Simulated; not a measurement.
# Mg4Si2, a composed functional: a self-consistent calculation at fixed positions

Program: an electronic-structure code (development build), plane waves with its own PAW datasets. The cell is strained, with displaced atoms. It was generated, and needn't be a real material.

## Input

Lengths are in Å, energies in eV and positions fractional. Keys for the starting density, mixing and convergence are left out.

```yaml
crystal:
  lattice:
    - [-3.215501, 6.433169, 3.215686]
    - [3.212213, 0.005273, 3.201851]
    - [3.22281, 3.222901, -0.005324]
  atoms:
    - { symbol: Mg, position: [0.054109, 0.348185, 0.295857] }
    - { symbol: Mg, position: [0.6247, 0.805172, 0.302003] }
    - { symbol: Mg, position: [0.378941, 0.09919, 0.797397] }
    - { symbol: Mg, position: [0.89922, 0.708135, 0.615584] }
    - { symbol: Si, position: [0.039567, 0.97644, 0.010082] }
    - { symbol: Si, position: [0.456975, 0.607014, 0.001218] }
kpoints:
  mp_grid: { grid: [3, 5, 5], shift: [0.5, 0.0, 0.5] }
magnetization:
  spin_polarized: false
scf:
  occupations: { method: fermi_dirac }
  lower_state_search: "off"
hamiltonian:
  pseudopotentials: { kind: paw }
  xc: { exchange: { pbe: 0.41, rpw86: 0.59 }, correlation: vwn5 }
basis:
  ecutwfc: 420
```

## Result

- Free energy: -9080.7421 eV per cell, -1513.4570 eV per atom (its zero depends on the PAW datasets)
- Energy extrapolated to zero smearing: -9080.7340 eV per cell
- Valence electrons: 48
- k-points at the start of the run: 38
- Spin: not polarised

Electrons near each atom are the smooth valence density's integral over a sphere (radii in Å: Mg 1.40, Si 1.40). The spheres may overlap, only waves up to 11 Å⁻¹ are summed, and the values aren't ionic charges.

| Atom | Electrons |
|---|---|
| Mg 1 | 9.08 |
| Mg 2 | 8.91 |
| Mg 3 | 9.25 |
| Mg 4 | 9.11 |
| Si 5 | 3.54 |
| Si 6 | 3.45 |

Long-wave Fourier components of the smooth valence density, as its integral over the cell times exp(-iG·r), in electrons:

| h k l | d, Å | Re | Im |
|---|---|---|---|
| 1 0 0 | 7.428 | 2.85 | 0.78 |
| 1 0 1 | 3.884 | -1.95 | -10.5 |
| 0 1 1 | 3.879 | 4.50 | 0.50 |
| 0 1 0 | 3.866 | 2.94 | 5.69 |
| 0 0 1 | 3.720 | -4.33 | -2.40 |
| 2 0 0 | 3.714 | 12.2 | 2.60 |
| 1 1 1 | 3.712 | 0.45 | -1.40 |
| 1 -1 0 | 3.704 | 5.45 | 0.47 |
| 2 0 1 | 3.218 | -23.7 | -3.21 |
| 1 -1 -1 | 3.218 | -25.0 | 0.17 |
| 1 1 0 | 3.208 | -22.8 | -4.53 |
| 1 0 -1 | 2.955 | -10.4 | -3.09 |
| 2 1 1 | 2.949 | -3.17 | 2.24 |
| 2 -1 0 | 2.947 | -3.45 | 5.06 |

This state isn't known to be the ground state.
